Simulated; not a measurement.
# AsGd, a composed functional: a self-consistent calculation at fixed positions

Program: an electronic-structure code (development build), plane waves with its own PAW datasets. The cell is a known structure type with other elements put in, at an estimated volume. It was generated, and needn't be a real material.

## Input

Lengths are in Å, energies in eV and positions fractional. Keys for the starting density, mixing and convergence are left out.

```yaml
crystal:
  lattice:
    - [0.0, 2.95879255, 2.95879255]
    - [2.95879255, 0.0, 2.95879255]
    - [2.95879255, 2.95879255, 0.0]
  atoms:
    - { symbol: As, position: [0.5, 0.5, 0.5] }
    - { symbol: Gd, position: [0.0, 0.0, 0.0] }
kpoints:
  mp_grid: { grid: [5, 5, 5], shift: [0.0, 0.0, 0.0] }
magnetization:
  spin_polarized: false
scf:
  occupations: { method: fermi_dirac }
  lower_state_search: "off"
hamiltonian:
  pseudopotentials: { kind: paw }
  xc: { exchange: { b88: 0.6, pbe: 0.4 }, correlation: lyp }
basis:
  ecutwfc: 420
```

## Result

- Free energy: -14200.1417 eV per cell, -7100.0709 eV per atom (its zero depends on the PAW datasets)
- Energy extrapolated to zero smearing: -14199.7180 eV per cell
- Valence electrons: 33
- k-points at the start of the run: 10
- Spin: not polarised

Electrons near each atom are the smooth valence density's integral over a sphere (radii in Å: As 1.40, Gd 1.40). The spheres may overlap, only waves up to 11 Å⁻¹ are summed, and the values aren't ionic charges.

| Atom | Electrons |
|---|---|
| As 1 | 14.24 |
| Gd 2 | 15.81 |

Long-wave Fourier components of the smooth valence density, as its integral over the cell times exp(-iG·r), in electrons:

| h k l | d, Å | Re | Im |
|---|---|---|---|
| 0 1 0 | 3.417 | 0.63 | 0.00 |
| 1 0 0 | 3.417 | 0.63 | 0.00 |
| 1 1 1 | 3.417 | 0.63 | 0.00 |
| 0 0 1 | 3.417 | 0.63 | 0.00 |
| 0 1 1 | 2.959 | 20.4 | 0.00 |
| 1 0 1 | 2.959 | 20.4 | 0.00 |
| 1 1 0 | 2.959 | 20.4 | 0.00 |
| 0 1 -1 | 2.092 | 14.5 | 0.00 |
| 1 0 -1 | 2.092 | 14.5 | 0.00 |
| 1 1 2 | 2.092 | 14.5 | 0.00 |
| 1 2 1 | 2.092 | 14.5 | 0.00 |
| 1 -1 0 | 2.092 | 14.5 | 0.00 |
| 2 1 1 | 2.092 | 14.5 | 0.00 |
| 0 2 1 | 1.784 | -0.81 | 0.00 |

A later search on this cell and these settings reached a state 62 meV per atom lower, so the state above isn't the ground state.
